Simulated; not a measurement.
# Ta3Sn8, a composed functional: a self-consistent calculation at fixed positions

Program: an electronic-structure code (development build), plane waves with its own PAW datasets. The cell is a crystal's, with a point defect. It was generated, and needn't be a real material.

## Input

Lengths are in Å, energies in eV and positions fractional. Keys for the starting density, mixing and convergence are left out.

```yaml
crystal:
  lattice:
    - [0.029039, 5.696628, 0.018679]
    - [0.023549, -2.81649, 9.718099]
    - [4.971929, 2.873599, 0.028796]
  atoms:
    - { symbol: Ta, position: [0.11259, 0.249235, 0.00743] }
    - { symbol: Ta, position: [0.881548, 0.740359, 0.012238] }
    - { symbol: Ta, position: [0.394163, 0.757322, 0.508288] }
    - { symbol: Sn, position: [0.810851, 0.987802, 0.338739] }
    - { symbol: Sn, position: [0.182367, 0.007893, 0.656116] }
    - { symbol: Sn, position: [0.405956, 0.488978, 0.166328] }
    - { symbol: Sn, position: [0.091275, 0.505036, 0.82531] }
    - { symbol: Sn, position: [0.401229, 0.846022, 0.015006] }
    - { symbol: Sn, position: [0.582331, 0.171663, 0.00194] }
    - { symbol: Sn, position: [0.843447, 0.668744, 0.49234] }
    - { symbol: Sn, position: [0.65432, 0.321877, 0.509778] }
kpoints:
  mp_grid: { grid: [4, 2, 4], shift: [0.5, 0.0, 0.0] }
magnetization:
  spin_polarized: false
scf:
  occupations: { method: cold, width: 0.0354 }
  lower_state_search: "off"
hamiltonian:
  pseudopotentials: { kind: paw }
  xc: { exchange: { pbe: 0.84, slater: 0.16 }, correlation: pbe }
basis:
  ecutwfc: 420
```

## Result

- Free energy: -77570.7089 eV per cell, -7051.8826 eV per atom (its zero depends on the PAW datasets)
- Energy extrapolated to zero smearing: -77570.7091 eV per cell
- Valence electrons: 151
- k-points at the start of the run: 16
- Spin: not polarised

Electrons near each atom are the smooth valence density's integral over a sphere (radii in Å: Ta 1.40, Sn 1.40). The spheres may overlap, only waves up to 11 Å⁻¹ are summed, and the values aren't ionic charges.

| Atom | Electrons |
|---|---|
| Ta 1 | 11.03 |
| Ta 2 | 11.23 |
| Ta 3 | 11.25 |
| Sn 4 | 12.31 |
| Sn 5 | 12.21 |
| Sn 6 | 12.20 |
| Sn 7 | 12.26 |
| Sn 8 | 12.26 |
| Sn 9 | 12.19 |
| Sn 10 | 12.29 |
| Sn 11 | 12.19 |

Long-wave Fourier components of the smooth valence density, as its integral over the cell times exp(-iG·r), in electrons:

| h k l | d, Å | Re | Im |
|---|---|---|---|
| 0 1 0 | 9.727 | 1.38 | 10.8 |
| 0 0 1 | 4.957 | 8.45 | -1.67 |
| 0 2 0 | 4.864 | -8.17 | 1.41 |
| 1 0 1 | 4.818 | 15.7 | -3.09 |
| 1 -1 1 | 4.796 | 10.7 | -2.05 |
| 1 0 0 | 4.770 | -2.90 | -0.42 |
| 1 -1 0 | 4.766 | -3.86 | -2.96 |
| 0 1 1 | 4.431 | -0.06 | -11.1 |
| 0 1 -1 | 4.403 | -3.50 | -8.88 |
| 1 1 1 | 3.958 | -3.91 | -1.48 |
| 1 -2 1 | 3.922 | -11.9 | 8.23 |
| 1 1 0 | 3.922 | -0.15 | 6.56 |
| 1 -2 0 | 3.915 | 0.69 | -3.25 |
| 0 2 1 | 3.485 | -3.19 | 0.94 |

This state isn't known to be the ground state.
